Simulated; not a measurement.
# Cr8Zr4, PBE: a self-consistent calculation at fixed positions

Program: an electronic-structure code (development build), plane waves with its own PAW datasets. The cell is disordered. It was generated, and needn't be a real material.

## Input

Lengths are in Å, energies in eV and positions fractional. Keys for the starting density, mixing and convergence are left out.

```yaml
crystal:
  lattice:
    - [5.642274, 0.77382, -0.816143]
    - [1.202567, 6.033551, 0.008315]
    - [-0.393303, 0.441042, 6.441124]
  atoms:
    - { symbol: Cr, position: [0.578254, 0.680409, 0.98716] }
    - { symbol: Cr, position: [0.181831, 0.276495, 0.421803] }
    - { symbol: Cr, position: [0.454397, 0.385356, 0.707975] }
    - { symbol: Cr, position: [0.123009, 0.86353, 0.970511] }
    - { symbol: Cr, position: [0.934866, 0.259995, 0.059297] }
    - { symbol: Cr, position: [0.69433, 0.942504, 0.755617] }
    - { symbol: Zr, position: [0.753035, 0.208252, 0.443013] }
    - { symbol: Zr, position: [0.276986, 0.847535, 0.603517] }
    - { symbol: Zr, position: [0.938556, 0.727044, 0.285588] }
    - { symbol: Zr, position: [0.331949, 0.40294, 0.084948] }
    - { symbol: Cr, position: [0.448691, 0.95937, 0.261227] }
    - { symbol: Cr, position: [0.816761, 0.520905, 0.715928] }
kpoints:
  mp_grid: { grid: [4, 3, 3], shift: [0.0, 0.5, 0.5] }
magnetization:
  spin_polarized: false
scf:
  occupations: { method: fermi_dirac }
  lower_state_search: "off"
hamiltonian:
  pseudopotentials: { kind: paw }
  xc: pbe
basis:
  ecutwfc: 420
```

## Result

- Free energy: -43746.8977 eV per cell, -3645.5748 eV per atom (its zero depends on the PAW datasets)
- Energy extrapolated to zero smearing: -43746.5532 eV per cell
- Valence electrons: 160
- k-points at the start of the run: 19
- Spin: not polarised

Electrons near each atom are the smooth valence density's integral over a sphere (radii in Å: Cr 1.40, Zr 1.40). The spheres may overlap, only waves up to 11 Å⁻¹ are summed, and the values aren't ionic charges.

| Atom | Electrons |
|---|---|
| Cr 1 | 13.71 |
| Cr 2 | 13.68 |
| Cr 3 | 13.52 |
| Cr 4 | 13.58 |
| Cr 5 | 13.40 |
| Cr 6 | 13.46 |
| Zr 7 | 10.27 |
| Zr 8 | 10.32 |
| Zr 9 | 10.22 |
| Zr 10 | 10.31 |
| Cr 11 | 13.46 |
| Cr 12 | 13.37 |

Long-wave Fourier components of the smooth valence density, as the integral over the cell of the density times exp(-iG·r), in electrons:

| h k l | d, Å | Re | Im |
|---|---|---|---|
| 0 0 1 | 6.296 | 8.30 | 5.06 |
| 0 1 0 | 5.774 | 0.78 | -0.43 |
| 1 0 0 | 5.308 | -5.62 | 1.75 |
| 1 1 0 | 4.810 | -4.18 | -10.2 |
| 1 0 -1 | 4.592 | 18.4 | 13.1 |
| 0 1 1 | 4.554 | -12.7 | 5.32 |
| 1 1 -1 | 4.011 | 15.7 | -21.8 |
| 0 1 -1 | 4.009 | 4.97 | 26.0 |
| 1 0 1 | 3.676 | -13.6 | -7.58 |
| 1 1 1 | 3.658 | 7.46 | 3.16 |
| 1 -1 0 | 3.376 | 2.76 | 1.52 |
| 1 -1 -1 | 3.285 | 2.59 | -0.98 |
| 0 0 2 | 3.148 | -1.61 | -5.02 |
| 1 0 -2 | 3.018 | 18.1 | -22.7 |

This state isn't known to be the ground state. Spin polarisation was switched off, and a magnetic state may lie much lower.
